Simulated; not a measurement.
# PbGeSe4Li2, PBE: a self-consistent calculation at fixed positions

Program: an electronic-structure code (development build), plane waves with its own PAW datasets. The cell is a known structure type with other elements put in, then strained and with its atoms displaced. It was generated, and needn't be a real material.

## Input

Lengths are in Å, energies in eV and positions fractional. Keys for the starting density, mixing and convergence are left out.

```yaml
crystal:
  lattice:
    - [-3.322518, 3.305735, 3.967745]
    - [3.312362, -3.30335, 3.957205]
    - [3.351827, 3.33266, -3.965741]
  atoms:
    - { symbol: Pb, position: [0.996095, 0.992488, 0.996421] }
    - { symbol: Ge, position: [0.503397, 0.49864, 0.005127] }
    - { symbol: Se, position: [0.45436, 0.464533, 0.604538] }
    - { symbol: Se, position: [0.529283, 0.127227, 0.988534] }
    - { symbol: Se, position: [0.858282, 0.857867, 0.386405] }
    - { symbol: Se, position: [0.142579, 0.537711, 0.998994] }
    - { symbol: Li, position: [0.770563, 0.250336, 0.509867] }
    - { symbol: Li, position: [0.244777, 0.73449, 0.497664] }
kpoints:
  mp_grid: { grid: [4, 4, 4], shift: [0.5, 0.5, 0.0] }
magnetization:
  spin_polarized: false
scf:
  occupations: { method: fermi_dirac }
  lower_state_search: "off"
hamiltonian:
  pseudopotentials: { kind: paw }
  xc: pbe
basis:
  ecutwfc: 420
```

## Result

- Free energy: -38492.3193 eV per cell, -4811.5399 eV per atom (its zero depends on the PAW datasets)
- Energy extrapolated to zero smearing: -38492.3192 eV per cell
- Valence electrons: 98
- k-points at the start of the run: 32
- Spin: not polarised

Electrons near each atom are the smooth valence density's integral over a sphere (radii in Å: Pb 1.40, Ge 1.40, Se 1.40, Li 1.40). The spheres may overlap, only waves up to 11 Å⁻¹ are summed, and the values aren't ionic charges.

| Atom | Electrons |
|---|---|
| Pb 1 | 11.84 |
| Ge 2 | 13.53 |
| Se 3 | 15.18 |
| Se 4 | 15.16 |
| Se 5 | 15.22 |
| Se 6 | 15.20 |
| Li 7 | 2.87 |
| Li 8 | 2.95 |

Long-wave Fourier components of the smooth valence density, as its integral over the cell times exp(-iG·r), in electrons:

| h k l | d, Å | Re | Im |
|---|---|---|---|
| 1 0 -1 | 5.107 | -11.6 | 1.32 |
| 0 1 0 | 5.094 | -9.97 | 1.45 |
| 1 0 0 | 5.090 | -10.3 | -0.94 |
| 0 1 -1 | 5.087 | -10.4 | 0.72 |
| 0 0 1 | 4.724 | 23.5 | 0.44 |
| 1 -1 0 | 4.682 | 22.6 | 1.16 |
| 1 1 -1 | 3.962 | -6.61 | 0.33 |
| 1 -1 -1 | 3.332 | -14.4 | 0.50 |
| 1 -1 1 | 3.319 | -14.5 | -2.49 |
| 1 1 -2 | 3.038 | 19.3 | 35.4 |
| 1 1 0 | 3.034 | 17.4 | 35.7 |
| 2 0 -1 | 3.028 | 19.4 | -35.6 |
| 0 2 -1 | 3.021 | 19.3 | -34.0 |
| 1 0 -2 | 2.798 | 3.52 | -21.3 |

This state isn't known to be the ground state.
